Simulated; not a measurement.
# Sn4Sr2Hg4, a composed functional: a self-consistent calculation at fixed positions

Program: an electronic-structure code (development build), plane waves with its own PAW datasets. The cell is a known structure type with other elements put in, at an estimated volume. It was generated, and needn't be a real material.

## Input

Lengths are in Å, energies in eV and positions fractional. Keys for the starting density, mixing and convergence are left out.

```yaml
crystal:
  lattice:
    - [2.158634, 3.738862, 0.0]
    - [-2.158634, 3.738862, 0.0]
    - [0.0, 0.0, 18.517773]
  atoms:
    - { symbol: Sn, position: [0.33333, 0.33334, 0.1736] }
    - { symbol: Sn, position: [0.66667, 0.66666, 0.6736] }
    - { symbol: Sn, position: [0.33333, 0.33334, 0.3264] }
    - { symbol: Sn, position: [0.66667, 0.66666, 0.8264] }
    - { symbol: Sr, position: [0.0, 0.0, 0.0] }
    - { symbol: Sr, position: [0.0, 0.0, 0.5] }
    - { symbol: Hg, position: [0.33333, 0.33334, 0.60916] }
    - { symbol: Hg, position: [0.66667, 0.66666, 0.10916] }
    - { symbol: Hg, position: [0.33333, 0.33334, 0.89084] }
    - { symbol: Hg, position: [0.66667, 0.66666, 0.39084] }
kpoints:
  mp_grid: { grid: [5, 5, 1], shift: [0.0, 0.0, 0.5] }
magnetization:
  spin_polarized: false
scf:
  occupations: { method: fermi_dirac }
  lower_state_search: "off"
hamiltonian:
  pseudopotentials: { kind: paw }
  xc: { exchange: r2scan, correlation: pbe }
basis:
  ecutwfc: 500
```

## Result

- Free energy: -86566.4209 eV per cell, -8656.6421 eV per atom (its zero depends on the PAW datasets)
- Energy extrapolated to zero smearing: -86566.3121 eV per cell
- Valence electrons: 156
- k-points at the start of the run: 5
- Spin: not polarised

Electrons near each atom are the smooth valence density's integral over a sphere (radii in Å: Sn 1.40, Sr 1.40, Hg 1.40). The spheres may overlap, only waves up to 11 Å⁻¹ are summed, and the values aren't ionic charges.

| Atom | Electrons |
|---|---|
| Sn 1 | 12.23 |
| Sn 2 | 12.23 |
| Sn 3 | 12.23 |
| Sn 4 | 12.23 |
| Sr 5 | 8.04 |
| Sr 6 | 8.04 |
| Hg 7 | 18.76 |
| Hg 8 | 18.76 |
| Hg 9 | 18.76 |
| Hg 10 | 18.76 |

Long-wave Fourier components of the smooth valence density, as its integral over the cell times exp(-iG·r), in electrons:

| h k l | d, Å | Re | Im |
|---|---|---|---|
| 0 0 2 | 9.259 | 2.92 | 0.00 |
| 0 0 4 | 4.629 | -60.9 | 0.00 |
| 0 1 0 | 3.739 | -36.8 | 0.00 |
| 1 0 0 | 3.739 | -36.8 | 0.00 |
| 1 1 0 | 3.739 | -36.8 | 0.00 |
| 0 1 1 | 3.665 | 2.58 | 0.00 |
| 0 1 -1 | 3.665 | -2.58 | 0.00 |
| 1 0 1 | 3.665 | 2.58 | 0.00 |
| 1 0 -1 | 3.665 | -2.58 | 0.00 |
| 1 1 1 | 3.665 | -2.58 | 0.00 |
| 1 1 -1 | 3.665 | 2.58 | 0.00 |
| 0 1 2 | 3.467 | 15.5 | 0.00 |
| 0 1 -2 | 3.467 | 15.5 | 0.00 |
| 1 0 2 | 3.467 | 15.5 | 0.00 |

This state isn't known to be the ground state.
